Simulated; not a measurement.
# Sn3Lu3Pd6, PBEsol +U: a self-consistent calculation at fixed positions

Program: an electronic-structure code (development build), plane waves with its own PAW datasets. The cell is a slab in vacuum. It was generated, and needn't be a real material.

## Input

Lengths are in Å, energies in eV and positions fractional. Keys for the starting density, mixing and convergence are left out.

```yaml
crystal:
  lattice:
    - [4.702653, 0.0, 0.0]
    - [2.272179, 4.042424, 0.0]
    - [0.0, 0.0, 27.62086837]
  atoms:
    - { symbol: Sn, position: [0.532513, 0.525942, 0.30773833] }
    - { symbol: Sn, position: [0.880767, 0.872547, 0.44939774] }
    - { symbol: Sn, position: [0.207318, 0.198285, 0.58546725] }
    - { symbol: Lu, position: [0.190807, 0.22815, 0.38365204] }
    - { symbol: Lu, position: [0.538491, 0.544262, 0.51528142] }
    - { symbol: Lu, position: [0.882815, 0.851352, 0.65517492] }
    - { symbol: Pd, position: [0.551778, 0.52602, 0.41692697] }
    - { symbol: Pd, position: [0.891625, 0.865744, 0.55151125] }
    - { symbol: Pd, position: [0.248597, 0.21328, 0.69226167] }
    - { symbol: Pd, position: [0.891709, 0.874191, 0.34375986] }
    - { symbol: Pd, position: [0.216121, 0.194357, 0.48406998] }
    - { symbol: Pd, position: [0.571921, 0.537283, 0.61976683] }
kpoints:
  mp_grid: { grid: [5, 5, 1], shift: [0.0, 0.5, 0.0] }
magnetization:
  spin_polarized: false
scf:
  occupations: { method: methfessel_paxton, width: 0.0262 }
  lower_state_search: "off"
hamiltonian:
  pseudopotentials: { kind: paw }
  xc: pbesol
  hubbard:
    projectors: all-electron-ortho-atomic
    sites: [{ species: Pd, l: d, u_eff: 3.58 }]
efield:
  axis: 3
  dipole_correction: true
basis:
  ecutwfc: 420
```

## Result

- Free energy: -103123.9437 eV per cell, -8593.6620 eV per atom (its zero depends on the PAW datasets)
- Energy extrapolated to zero smearing: -103123.9433 eV per cell
- Valence electrons: 225
- k-points at the start of the run: 13
- Spin: not polarised

Electrons near each atom are the smooth valence density's integral over a sphere (radii in Å: Sn 1.40, Lu 1.40, Pd 1.40). The spheres may overlap, only waves up to 11 Å⁻¹ are summed, and the values aren't ionic charges.

| Atom | Electrons |
|---|---|
| Sn 1 | 12.10 |
| Sn 2 | 12.37 |
| Sn 3 | 12.33 |
| Lu 4 | 22.92 |
| Lu 5 | 23.01 |
| Lu 6 | 22.84 |
| Pd 7 | 17.51 |
| Pd 8 | 17.48 |
| Pd 9 | 17.22 |
| Pd 10 | 17.35 |
| Pd 11 | 17.52 |
| Pd 12 | 17.42 |

Eigenvalues of the Hubbard occupation matrices (for one spin):

- Pd 7 4d: 0.94 0.94 0.94 0.95 0.95
- Pd 8 4d: 0.94 0.94 0.94 0.95 0.96
- Pd 9 4d: 0.94 0.95 0.96 0.96 0.97
- Pd 10 4d: 0.93 0.94 0.95 0.96 0.96
- Pd 11 4d: 0.94 0.94 0.94 0.95 0.95
- Pd 12 4d: 0.94 0.94 0.95 0.95 0.95

Long-wave Fourier components of the smooth valence density, as its integral over the cell times exp(-iG·r), in electrons:

| h k l | d, Å | Re | Im |
|---|---|---|---|
| 0 0 1 | 27.621 | -167 | 5.20 |
| 0 0 2 | 13.810 | 46.2 | -2.81 |
| 0 0 3 | 9.207 | 35.5 | -5.07 |
| 0 0 4 | 6.905 | -33.9 | 8.67 |
| 0 0 5 | 5.524 | -9.46 | -1.81 |
| 0 0 6 | 4.604 | 32.7 | -10.9 |
| 1 0 0 | 4.099 | 1.77 | -0.70 |
| 1 0 1 | 4.055 | 0.84 | 5.37 |
| 1 0 -1 | 4.055 | 1.43 | -6.11 |
| 0 1 0 | 4.042 | -4.64 | 0.18 |
| 1 1 0 | 4.030 | -0.99 | 2.67 |
| 0 1 1 | 4.000 | 3.53 | 8.59 |
| 0 1 -1 | 4.000 | 8.86 | -10.3 |
| 1 1 1 | 3.988 | -9.55 | -10.4 |

This state isn't known to be the ground state.
